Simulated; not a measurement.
# H8O4Br4, a composed functional: a self-consistent calculation at fixed positions

Program: an electronic-structure code (development build), plane waves with its own PAW datasets. The cell is a known structure type with other elements put in, then strained and with its atoms displaced. It was generated, and needn't be a real material.

## Input

Lengths are in Å, energies in eV and positions fractional. Keys for the starting density, mixing and convergence are left out.

```yaml
crystal:
  lattice:
    - [6.699259, -0.042368, -0.010407]
    - [-0.023436, 3.589264, 0.025759]
    - [-0.01411, 0.063144, 8.8797]
  atoms:
    - { symbol: H, position: [0.300178, 0.249318, 0.386776] }
    - { symbol: H, position: [0.196201, 0.757549, 0.881695] }
    - { symbol: H, position: [0.800662, 0.252703, 0.116639] }
    - { symbol: H, position: [0.70181, 0.747661, 0.619173] }
    - { symbol: O, position: [0.374741, 0.252071, 0.468232] }
    - { symbol: O, position: [0.119315, 0.757334, 0.961249] }
    - { symbol: O, position: [0.88105, 0.24566, 0.03903] }
    - { symbol: O, position: [0.615137, 0.737929, 0.535635] }
    - { symbol: H, position: [0.191346, 0.247928, 0.078227] }
    - { symbol: H, position: [0.303663, 0.745977, 0.578696] }
    - { symbol: H, position: [0.700801, 0.238243, 0.41787] }
    - { symbol: H, position: [0.809937, 0.746296, 0.916794] }
    - { symbol: Br, position: [0.05577, 0.740217, 0.321282] }
    - { symbol: Br, position: [0.446709, 0.245326, 0.82195] }
    - { symbol: Br, position: [0.549707, 0.751796, 0.182906] }
    - { symbol: Br, position: [0.944382, 0.247336, 0.680576] }
kpoints:
  mp_grid: { grid: [3, 5, 2], shift: [0.0, 0.5, 0.0] }
magnetization:
  spin_polarized: false
scf:
  occupations: { method: gaussian, width: 0.2071 }
  lower_state_search: "off"
hamiltonian:
  pseudopotentials: { kind: paw }
  xc: { exchange: r2scan, correlation: pbe }
basis:
  ecutwfc: 500
```

## Result

- Free energy: -13548.9934 eV per cell, -846.8121 eV per atom (its zero depends on the PAW datasets)
- Energy extrapolated to zero smearing: -13548.8001 eV per cell
- Valence electrons: 60
- k-points at the start of the run: 16
- Spin: not polarised

Electrons near each atom are the smooth valence density's integral over a sphere (radii in Å: H 0.66, O 0.95, Br 1.40). The spheres may overlap, only waves up to 11 Å⁻¹ are summed, and the values aren't ionic charges.

| Atom | Electrons |
|---|---|
| H 1 | 1.33 |
| H 2 | 1.34 |
| H 3 | 1.33 |
| H 4 | 1.14 |
| O 5 | 5.68 |
| O 6 | 5.69 |
| O 7 | 5.69 |
| O 8 | 5.61 |
| H 9 | 0.27 |
| H 10 | 0.28 |
| H 11 | 0.28 |
| H 12 | 0.27 |
| Br 13 | 5.84 |
| Br 14 | 5.84 |
| Br 15 | 5.84 |
| Br 16 | 5.85 |

Long-wave Fourier components of the smooth valence density, as its integral over the cell times exp(-iG·r), in electrons:

| h k l | d, Å | Re | Im |
|---|---|---|---|
| 0 0 1 | 8.879 | -0.15 | 0.12 |
| 1 0 0 | 6.699 | 0.07 | -0.39 |
| 1 0 -1 | 5.355 | 8.85 | 0.22 |
| 1 0 1 | 5.340 | 8.88 | 0.20 |
| 0 0 2 | 4.439 | 8.98 | 0.03 |
| 1 0 -2 | 3.706 | -10.5 | -0.58 |
| 1 0 2 | 3.696 | 10.4 | -0.22 |
| 0 1 0 | 3.589 | -0.05 | -0.05 |
| 2 0 0 | 3.349 | 8.72 | 0.19 |
| 0 1 1 | 3.344 | 6.43 | 0.16 |
| 0 1 -1 | 3.311 | -4.61 | -0.30 |
| 1 -1 0 | 3.180 | 0.14 | 0.01 |
| 1 1 0 | 3.147 | 0.44 | -0.40 |
| 2 0 -1 | 3.137 | 2.81 | -0.02 |

This state isn't known to be the ground state.
